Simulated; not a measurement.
# ZrK2B2O6, PBE: a self-consistent calculation at fixed positions

Program: an electronic-structure code (development build), plane waves with its own PAW datasets. The cell is a known structure type with other elements put in, then strained and with its atoms displaced. It was generated, and needn't be a real material.

## Input

Lengths are in Å, energies in eV and positions fractional. Keys for the starting density, mixing and convergence are left out.

```yaml
crystal:
  lattice:
    - [2.712547, 4.589812, 0.039246]
    - [-2.565649, 4.505, 0.007135]
    - [-0.013473, -3.002006, 5.867089]
  atoms:
    - { symbol: Zr, position: [0.999431, 0.995464, 0.99502] }
    - { symbol: K, position: [0.206451, 0.197722, 0.618169] }
    - { symbol: K, position: [0.79612, 0.792373, 0.375211] }
    - { symbol: B, position: [0.421897, 0.410052, 0.208031] }
    - { symbol: B, position: [0.605471, 0.602726, 0.787176] }
    - { symbol: O, position: [0.250193, 0.276743, 0.216745] }
    - { symbol: O, position: [0.691104, 0.257993, 0.21553] }
    - { symbol: O, position: [0.227182, 0.713826, 0.204535] }
    - { symbol: O, position: [0.303253, 0.73608, 0.778549] }
    - { symbol: O, position: [0.732958, 0.764546, 0.784569] }
    - { symbol: O, position: [0.777383, 0.275525, 0.777268] }
kpoints:
  mp_grid: { grid: [4, 4, 3], shift: [0.5, 0.5, 0.5] }
magnetization:
  spin_polarized: false
scf:
  occupations: { method: methfessel_paxton, width: 0.0129 }
  lower_state_search: "off"
hamiltonian:
  pseudopotentials: { kind: paw }
  xc: pbe
basis:
  ecutwfc: 420
```

## Result

- Free energy: -10988.7887 eV per cell, -998.9808 eV per atom (its zero depends on the PAW datasets)
- Energy extrapolated to zero smearing: -10988.7887 eV per cell
- Valence electrons: 72
- k-points at the start of the run: 24
- Spin: not polarised

Electrons near each atom are the smooth valence density's integral over a sphere (radii in Å: Zr 1.40, K 1.40, B 1.15, O 0.95). The spheres may overlap, only waves up to 11 Å⁻¹ are summed, and the values aren't ionic charges.

| Atom | Electrons |
|---|---|
| Zr 1 | 10.33 |
| K 2 | 7.89 |
| K 3 | 7.89 |
| B 4 | 5.76 |
| B 5 | 5.18 |
| O 6 | 5.84 |
| O 7 | 6.02 |
| O 8 | 5.91 |
| O 9 | 5.87 |
| O 10 | 5.96 |
| O 11 | 5.84 |

Long-wave Fourier components of the smooth valence density, as the integral over the cell of the density times exp(-iG·r), in electrons:

| h k l | d, Å | Re | Im |
|---|---|---|---|
| 0 0 1 | 5.882 | 7.01 | 0.23 |
| 1 0 0 | 4.494 | 6.22 | 0.05 |
| 1 1 -1 | 4.391 | 2.73 | 0.59 |
| 0 1 0 | 4.356 | 5.75 | 0.36 |
| 1 0 -1 | 4.073 | 8.05 | -0.20 |
| 1 1 0 | 4.057 | 7.80 | 1.21 |
| 0 1 -1 | 4.018 | 7.50 | -1.23 |
| 1 0 1 | 3.218 | -0.71 | -0.11 |
| 1 1 -2 | 3.150 | -0.86 | 0.38 |
| 0 1 1 | 3.142 | -0.96 | 2.34 |
| 0 0 2 | 2.941 | -20.5 | -0.86 |
| 1 1 1 | 2.801 | 24.5 | 1.16 |
| 1 0 -2 | 2.786 | 22.8 | -1.12 |
| 0 1 -2 | 2.784 | 22.0 | -0.77 |

This state isn't known to be the ground state.
